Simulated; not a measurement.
# C4Pd2Rb3, r2SCAN: a self-consistent calculation at fixed positions

Program: an electronic-structure code (development build), plane waves with its own PAW datasets. The cell is a crystal's, with a point defect. It was generated, and needn't be a real material.

## Input

Lengths are in Å, energies in eV and positions fractional. Keys for the starting density, mixing and convergence are left out.

```yaml
crystal:
  lattice:
    - [5.438406, 0.000956, -0.013772]
    - [-2.718376, 4.707747, -0.008559]
    - [-0.026805, -0.034711, 10.670221]
  atoms:
    - { symbol: C, position: [0.996573, 0.000302, 0.191201] }
    - { symbol: C, position: [0.99705, 0.007388, 0.686817] }
    - { symbol: C, position: [0.007402, 0.012901, 0.309414] }
    - { symbol: C, position: [0.013428, 0.004937, 0.814141] }
    - { symbol: Pd, position: [0.995082, 0.987312, 0.002131] }
    - { symbol: Pd, position: [0.995521, 0.00481, 0.498634] }
    - { symbol: Rb, position: [0.337935, 0.670072, 0.636976] }
    - { symbol: Rb, position: [0.668048, 0.332957, 0.362348] }
    - { symbol: Rb, position: [0.668169, 0.334117, 0.865365] }
kpoints:
  mp_grid: { grid: [4, 4, 2], shift: [0.0, 0.0, 0.5] }
magnetization:
  spin_polarized: false
scf:
  occupations: { method: methfessel_paxton, width: 0.132 }
  lower_state_search: "off"
hamiltonian:
  pseudopotentials: { kind: paw }
  xc: r2scan
basis:
  ecutwfc: 500
```

## Result

- Free energy: -24809.3318 eV per cell, -2756.5924 eV per atom (its zero depends on the PAW datasets)
- Energy extrapolated to zero smearing: -24809.3199 eV per cell
- Valence electrons: 79
- k-points at the start of the run: 16
- Spin: not polarised

Electrons near each atom are the smooth valence density's integral over a sphere (radii in Å: C 1.06, Pd 1.40, Rb 1.40). The spheres may overlap, only waves up to 11 Å⁻¹ are summed, and the values aren't ionic charges.

| Atom | Electrons |
|---|---|
| C 1 | 4.19 |
| C 2 | 4.03 |
| C 3 | 4.24 |
| C 4 | 4.02 |
| Pd 5 | 17.42 |
| Pd 6 | 17.51 |
| Rb 7 | 7.47 |
| Rb 8 | 7.46 |
| Rb 9 | 7.46 |

Long-wave Fourier components of the smooth valence density, as its integral over the cell times exp(-iG·r), in electrons:

| h k l | d, Å | Re | Im |
|---|---|---|---|
| 0 0 1 | 10.670 | -5.22 | 5.60 |
| 0 0 2 | 5.335 | 18.5 | 6.52 |
| 1 0 0 | 4.710 | 33.7 | 6.10 |
| 1 -1 0 | 4.709 | 33.7 | -4.92 |
| 0 1 0 | 4.708 | 33.8 | -5.09 |
| 1 0 -1 | 4.321 | -2.07 | 5.94 |
| 0 1 -1 | 4.318 | 5.67 | 0.76 |
| 1 -1 -1 | 4.310 | 5.59 | -2.62 |
| 1 -1 1 | 4.306 | -1.96 | -7.58 |
| 0 1 1 | 4.297 | -2.30 | -4.14 |
| 1 0 1 | 4.297 | 5.85 | 0.66 |
| 0 0 3 | 3.557 | 4.41 | 2.52 |
| 1 0 -2 | 3.544 | 32.1 | 2.71 |
| 0 1 -2 | 3.542 | 6.18 | 4.14 |

This state isn't known to be the ground state.
